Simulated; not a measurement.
# Ag2La2Se2O2Si2SrPd2, a composed functional: a self-consistent calculation at fixed positions

Program: an electronic-structure code (development build), plane waves with its own PAW datasets. The cell is a stack of two films. It was generated, and needn't be a real material.

## Input

Lengths are in Å, energies in eV and positions fractional. Keys for the starting density, mixing and convergence are left out.

```yaml
crystal:
  lattice:
    - [4.459876, 0.020275, 0.033098]
    - [1.090469, -8.545844, 0.049243]
    - [0.05803, -0.035396, 7.606446]
  atoms:
    - { symbol: Ag, position: [0.96623, 0.80504, 0.14933] }
    - { symbol: Ag, position: [0.471749, 0.801367, 0.442189] }
    - { symbol: La, position: [0.959283, 0.444693, 0.429638] }
    - { symbol: La, position: [0.466824, 0.163003, 0.144679] }
    - { symbol: Se, position: [0.970285, 0.971122, 0.434948] }
    - { symbol: Se, position: [0.463884, 0.631147, 0.155624] }
    - { symbol: O, position: [0.96457, 0.303213, 0.140652] }
    - { symbol: O, position: [0.468512, 0.302182, 0.435108] }
    - { symbol: Si, position: [0.544588, 0.56142, 0.815411] }
    - { symbol: Si, position: [0.853102, 0.952893, 0.734245] }
    - { symbol: Sr, position: [0.194615, 0.255799, 0.776911] }
    - { symbol: Pd, position: [0.007205, 0.649684, 0.689908] }
    - { symbol: Pd, position: [0.392238, 0.858336, 0.859218] }
kpoints:
  mp_grid: { grid: [4, 2, 3], shift: [0.0, 0.0, 0.5] }
magnetization:
  spin_polarized: false
scf:
  occupations: { method: fermi_dirac }
  lower_state_search: "off"
hamiltonian:
  pseudopotentials: { kind: paw }
  xc: { exchange: { slater: 0.3, rpw86: 0.7 }, correlation: pbesol }
basis:
  ecutwfc: 420
```

## Result

- Free energy: -58394.8103 eV per cell, -4491.9085 eV per atom (its zero depends on the PAW datasets)
- Energy extrapolated to zero smearing: -58394.7361 eV per cell
- Valence electrons: 158
- k-points at the start of the run: 14
- Spin: not polarised

Electrons near each atom are the smooth valence density's integral over a sphere (radii in Å: Ag 1.40, La 1.40, Se 1.40, O 0.95, Si 1.40, Sr 1.40, Pd 1.40). The spheres may overlap, only waves up to 11 Å⁻¹ are summed, and the values aren't ionic charges.

| Atom | Electrons |
|---|---|
| Ag 1 | 18.07 |
| Ag 2 | 18.07 |
| La 3 | 8.21 |
| La 4 | 8.13 |
| Se 5 | 15.14 |
| Se 6 | 15.01 |
| O 7 | 5.54 |
| O 8 | 5.54 |
| Si 9 | 3.14 |
| Si 10 | 3.26 |
| Sr 11 | 8.05 |
| Pd 12 | 17.36 |
| Pd 13 | 17.26 |

Long-wave Fourier components of the smooth valence density, as its integral over the cell times exp(-iG·r), in electrons:

| h k l | d, Å | Re | Im |
|---|---|---|---|
| 0 1 0 | 8.550 | 9.01 | 45.8 |
| 0 0 1 | 7.606 | -8.84 | -13.5 |
| 0 1 1 | 5.710 | -2.08 | -2.94 |
| 0 1 -1 | 5.656 | -1.30 | 2.75 |
| 1 0 0 | 4.426 | 4.58 | -13.2 |
| 0 2 0 | 4.275 | -29.6 | 16.2 |
| 1 1 0 | 4.143 | 1.76 | -5.22 |
| 1 0 1 | 3.849 | 2.40 | -1.08 |
| 1 0 -1 | 3.803 | -19.7 | -10.6 |
| 0 0 2 | 3.803 | -6.15 | -2.04 |
| 1 -1 0 | 3.749 | -1.54 | 2.05 |
| 0 2 1 | 3.742 | -6.87 | -2.51 |
| 0 2 -1 | 3.712 | -16.7 | -13.0 |
| 1 1 1 | 3.665 | 4.62 | -21.6 |

This state isn't known to be the ground state.
